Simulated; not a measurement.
# VO3Sr, LDA +U: a self-consistent calculation at fixed positions

Program: an electronic-structure code (development build), plane waves with its own PAW datasets. The cell is a known structure type with other elements put in, at an estimated volume. It was generated, and needn't be a real material.

## Input

Lengths are in Å, energies in eV and positions fractional. Keys for the starting density, mixing and convergence are left out.

```yaml
crystal:
  lattice:
    - [3.94507721, 0.0, 0.0]
    - [0.0, 3.94507721, 0.0]
    - [0.0, 0.0, 3.94507721]
  atoms:
    - { symbol: V, position: [0.0, 0.0, 0.0], spin: 1.0 }
    - { symbol: O, position: [0.5, 0.0, 0.0] }
    - { symbol: O, position: [0.0, 0.5, 0.0] }
    - { symbol: O, position: [0.0, 0.0, 0.5] }
    - { symbol: Sr, position: [0.5, 0.5, 0.5] }
kpoints:
  mp_grid: { grid: [5, 5, 5], shift: [0.0, 0.0, 0.0] }
magnetization:
  spin_polarized: true
scf:
  occupations: { method: fermi_dirac, width: 0.0217 }
hamiltonian:
  pseudopotentials: { kind: paw }
  xc: lda
  hubbard:
    projectors: all-electron-ortho-atomic
    sites: [{ species: V, l: d, u_eff: 4.44 }]
basis:
  ecutwfc: 420
```

## Result

- Free energy: -7972.7159 eV per cell, -1594.5432 eV per atom (its zero depends on the PAW datasets)
- Energy extrapolated to zero smearing: -7972.7155 eV per cell
- Valence electrons: 41
- k-points at the start of the run: 63 (the crystal's symmetry wasn't imposed)
- Spin: collinear
- Total spin moment of the cell: about 1.0 μB

Electrons near each atom are the smooth valence density's integral over a sphere (radii in Å: V 1.40, O 0.95, Sr 1.40). The spheres may overlap, only waves up to 11 Å⁻¹ are summed, and the values aren't ionic charges. The spin moments are the program's own, from other spheres that don't overlap.

| Atom | Electrons | Spin moment, μB |
|---|---|---|
| V 1 | 12.94 | 0.88 |
| O 2 | 5.67 | -0.04 |
| O 3 | 5.67 | -0.04 |
| O 4 | 5.67 | -0.04 |
| Sr 5 | 8.03 | 0.00 |

Eigenvalues of the Hubbard occupation matrices (spin up; spin down):

- V 1 3d: 0.26 0.26 0.33 0.33 0.97; 0.13 0.17 0.17 0.29 0.29

Long-wave Fourier components of the smooth valence density, as its integral over the cell times exp(-iG·r), in electrons:

| h k l | d, Å | Re | Im |
|---|---|---|---|
| 0 0 1 | 3.945 | 8.60 | 0.00 |
| 0 1 0 | 3.945 | 8.60 | 0.00 |
| 1 0 0 | 3.945 | 8.60 | 0.00 |
| 0 1 1 | 2.790 | 7.57 | 0.00 |
| 0 1 -1 | 2.790 | 7.67 | 0.00 |
| 1 0 1 | 2.790 | 7.67 | 0.00 |
| 1 0 -1 | 2.790 | 7.57 | 0.00 |
| 1 1 0 | 2.790 | 7.67 | 0.00 |
| 1 -1 0 | 2.790 | 7.57 | 0.00 |
| 1 1 1 | 2.278 | -7.21 | 0.00 |
| 1 1 -1 | 2.278 | -7.21 | 0.00 |
| 1 -1 1 | 2.278 | -7.21 | 0.00 |
| 1 -1 -1 | 2.278 | -7.31 | 0.00 |
| 0 0 2 | 1.972 | 16.6 | 0.00 |

This state isn't known to be the ground state.
